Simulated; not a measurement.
# KF3Co, a composed functional: a self-consistent calculation at fixed positions

Program: an electronic-structure code (development build), plane waves with its own PAW datasets. The cell is strained, with displaced atoms. It was generated, and needn't be a real material.

## Input

Lengths are in Å, energies in eV and positions fractional. Keys for the starting density, mixing and convergence are left out.

```yaml
crystal:
  lattice:
    - [4.108497, -0.003545, -0.022608]
    - [-0.003545, 4.045618, 0.030058]
    - [-0.022608, 0.030058, 4.117589]
  atoms:
    - { symbol: K, position: [0.039268, 0.000165, 0.031139] }
    - { symbol: F, position: [0.98028, 0.494633, 0.503042] }
    - { symbol: F, position: [0.481135, 0.02019, 0.538286] }
    - { symbol: F, position: [0.523231, 0.446707, 0.976205] }
    - { symbol: Co, position: [0.465788, 0.51476, 0.478302] }
kpoints:
  mp_grid: { grid: [5, 5, 5], shift: [0.5, 0.0, 0.0] }
magnetization:
  spin_polarized: false
scf:
  occupations: { method: fermi_dirac }
  lower_state_search: "off"
hamiltonian:
  pseudopotentials: { kind: paw }
  xc: { exchange: r2scan, correlation: pbe }
basis:
  ecutwfc: 500
```

## Result

- Free energy: -9105.2093 eV per cell, -1821.0419 eV per atom (its zero depends on the PAW datasets)
- Energy extrapolated to zero smearing: -9105.1603 eV per cell
- Valence electrons: 47
- k-points at the start of the run: 63
- Spin: not polarised

Electrons near each atom are the smooth valence density's integral over a sphere (radii in Å: K 1.40, F 0.96, Co 1.39). The spheres may overlap, only waves up to 11 Å⁻¹ are summed, and the values aren't ionic charges.

| Atom | Electrons |
|---|---|
| K 1 | 7.85 |
| F 2 | 6.74 |
| F 3 | 6.75 |
| F 4 | 6.74 |
| Co 5 | 16.42 |

Long-wave Fourier components of the smooth valence density, as its integral over the cell times exp(-iG·r), in electrons:

| h k l | d, Å | Re | Im |
|---|---|---|---|
| 0 0 1 | 4.117 | -13.8 | -0.61 |
| 1 0 0 | 4.108 | -13.8 | -3.61 |
| 0 1 0 | 4.045 | -13.6 | -1.76 |
| 1 0 -1 | 2.924 | 11.7 | 3.45 |
| 0 1 1 | 2.907 | 12.6 | -0.92 |
| 1 0 1 | 2.892 | 10.5 | 0.90 |
| 1 -1 0 | 2.885 | 10.5 | -1.77 |
| 1 1 0 | 2.880 | 11.4 | 0.51 |
| 0 1 -1 | 2.865 | 11.3 | -3.18 |
| 1 -1 -1 | 2.383 | 5.81 | -2.15 |
| 1 1 1 | 2.363 | 6.58 | -3.42 |
| 1 1 -1 | 2.357 | 6.80 | 2.05 |
| 1 -1 1 | 2.343 | 7.38 | -7.49 |
| 0 0 2 | 2.058 | 24.1 | 0.66 |

This state isn't known to be the ground state.
